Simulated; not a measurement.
# Ce2Ni10, PBE: a self-consistent calculation at fixed positions

Program: an electronic-structure code (development build), plane waves with its own PAW datasets. The cell is strained, with displaced atoms. It was generated, and needn't be a real material.

## Input

Lengths are in Å, energies in eV and positions fractional. Keys for the starting density, mixing and convergence are left out.

```yaml
crystal:
  lattice:
    - [4.900571, 0.003607, 0.030497]
    - [-2.447162, 4.190178, -0.001606]
    - [0.04993, 0.025792, 7.965297]
  atoms:
    - { symbol: Ce, position: [0.000816, 0.994026, 0.986444] }
    - { symbol: Ce, position: [0.001436, 0.983666, 0.501852] }
    - { symbol: Ni, position: [0.334133, 0.666144, 0.994249] }
    - { symbol: Ni, position: [0.305141, 0.656336, 0.483838] }
    - { symbol: Ni, position: [0.669209, 0.340558, 0.004377] }
    - { symbol: Ni, position: [0.65949, 0.31666, 0.511728] }
    - { symbol: Ni, position: [0.510546, 0.007799, 0.255418] }
    - { symbol: Ni, position: [0.50672, 0.001993, 0.752574] }
    - { symbol: Ni, position: [0.498993, 0.468432, 0.246857] }
    - { symbol: Ni, position: [0.512872, 0.495172, 0.751445] }
    - { symbol: Ni, position: [0.983906, 0.507173, 0.262518] }
    - { symbol: Ni, position: [0.005791, 0.530366, 0.740973] }
kpoints:
  mp_grid: { grid: [4, 4, 3], shift: [0.0, 0.5, 0.0] }
magnetization:
  spin_polarized: false
scf:
  occupations: { method: fermi_dirac }
  lower_state_search: "off"
hamiltonian:
  pseudopotentials: { kind: paw }
  xc: pbe
basis:
  ecutwfc: 420
```

## Result

- Free energy: -71551.9852 eV per cell, -5962.6654 eV per atom (its zero depends on the PAW datasets)
- Energy extrapolated to zero smearing: -71551.7287 eV per cell
- Valence electrons: 204
- k-points at the start of the run: 24
- Spin: not polarised

Electrons near each atom are the smooth valence density's integral over a sphere (radii in Å: Ce 1.40, Ni 1.38). The spheres may overlap, only waves up to 11 Å⁻¹ are summed, and the values aren't ionic charges.

| Atom | Electrons |
|---|---|
| Ce 1 | 9.41 |
| Ce 2 | 9.46 |
| Ni 3 | 17.89 |
| Ni 4 | 17.99 |
| Ni 5 | 17.99 |
| Ni 6 | 18.06 |
| Ni 7 | 17.98 |
| Ni 8 | 17.99 |
| Ni 9 | 17.97 |
| Ni 10 | 17.97 |
| Ni 11 | 18.01 |
| Ni 12 | 18.00 |

Long-wave Fourier components of the smooth valence density, as its integral over the cell times exp(-iG·r), in electrons:

| h k l | d, Å | Re | Im |
|---|---|---|---|
| 0 0 1 | 7.965 | -2.06 | 0.70 |
| 1 0 0 | 4.233 | -45.6 | 2.37 |
| 1 -1 0 | 4.228 | -49.5 | -10.4 |
| 0 1 0 | 4.192 | -47.2 | -0.74 |
| 0 0 2 | 3.982 | -17.1 | 3.97 |
| 1 0 1 | 3.760 | -4.36 | 2.08 |
| 1 -1 1 | 3.746 | 5.38 | 2.00 |
| 1 -1 -1 | 3.723 | 5.20 | -0.01 |
| 0 1 1 | 3.720 | -3.70 | 1.82 |
| 1 0 -1 | 3.716 | -3.50 | 0.95 |
| 0 1 -1 | 3.700 | 3.83 | 0.01 |
| 1 0 2 | 2.921 | 16.2 | -4.24 |
| 1 -1 2 | 2.910 | 1.71 | 3.86 |
| 0 1 2 | 2.897 | 2.55 | 1.29 |

This state isn't known to be the ground state.
